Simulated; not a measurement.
# Sb3CdHf2, PBEsol: a self-consistent calculation at fixed positions

Program: an electronic-structure code (development build), plane waves with its own PAW datasets. The cell is a known structure type with other elements put in, at an estimated volume. It was generated, and needn't be a real material.

## Input

Lengths are in Å, energies in eV and positions fractional. Keys for the starting density, mixing and convergence are left out.

```yaml
crystal:
  lattice:
    - [4.074055, 0.0, 0.0]
    - [0.0, 4.074055, 0.0]
    - [0.0, 0.0, 8.928824]
  atoms:
    - { symbol: Sb, position: [0.5, 0.5, 0.0] }
    - { symbol: Cd, position: [0.0, 0.0, 0.0] }
    - { symbol: Hf, position: [0.0, 0.5, 0.734] }
    - { symbol: Hf, position: [0.5, 0.0, 0.266] }
    - { symbol: Sb, position: [0.0, 0.5, 0.382] }
    - { symbol: Sb, position: [0.5, 0.0, 0.618] }
kpoints:
  mp_grid: { grid: [5, 5, 2], shift: [0.0, 0.0, 0.5] }
magnetization:
  spin_polarized: false
scf:
  occupations: { method: fermi_dirac }
  lower_state_search: "off"
hamiltonian:
  pseudopotentials: { kind: paw }
  xc: pbesol
basis:
  ecutwfc: 420
```

## Result

- Free energy: -58606.2963 eV per cell, -9767.7160 eV per atom (its zero depends on the PAW datasets)
- Energy extrapolated to zero smearing: -58606.2296 eV per cell
- Valence electrons: 117
- k-points at the start of the run: 6
- Spin: not polarised

Electrons near each atom are the smooth valence density's integral over a sphere (radii in Å: Sb 1.40, Cd 1.40, Hf 1.40). The spheres may overlap, only waves up to 11 Å⁻¹ are summed, and the values aren't ionic charges.

| Atom | Electrons |
|---|---|
| Sb 1 | 13.21 |
| Cd 2 | 18.90 |
| Hf 3 | 23.80 |
| Hf 4 | 23.80 |
| Sb 5 | 13.13 |
| Sb 6 | 13.13 |

Long-wave Fourier components of the smooth valence density, as its integral over the cell times exp(-iG·r), in electrons:

| h k l | d, Å | Re | Im |
|---|---|---|---|
| 0 0 1 | 8.929 | 7.39 | 0.00 |
| 0 0 2 | 4.464 | -11.6 | 0.00 |
| 0 1 0 | 4.074 | 4.90 | 0.00 |
| 1 0 0 | 4.074 | 4.90 | 0.00 |
| 0 1 1 | 3.707 | 4.83 | -24.8 |
| 0 1 -1 | 3.707 | 4.83 | 24.8 |
| 1 0 1 | 3.707 | 4.83 | 24.8 |
| 1 0 -1 | 3.707 | 4.83 | -24.8 |
| 0 1 2 | 3.009 | 4.55 | -10.8 |
| 0 1 -2 | 3.009 | 4.55 | 10.8 |
| 1 0 2 | 3.009 | 4.55 | 10.8 |
| 1 0 -2 | 3.009 | 4.55 | -10.8 |
| 0 0 3 | 2.976 | 43.1 | 0.00 |
| 1 1 0 | 2.881 | -29.1 | 0.00 |

This state isn't known to be the ground state.
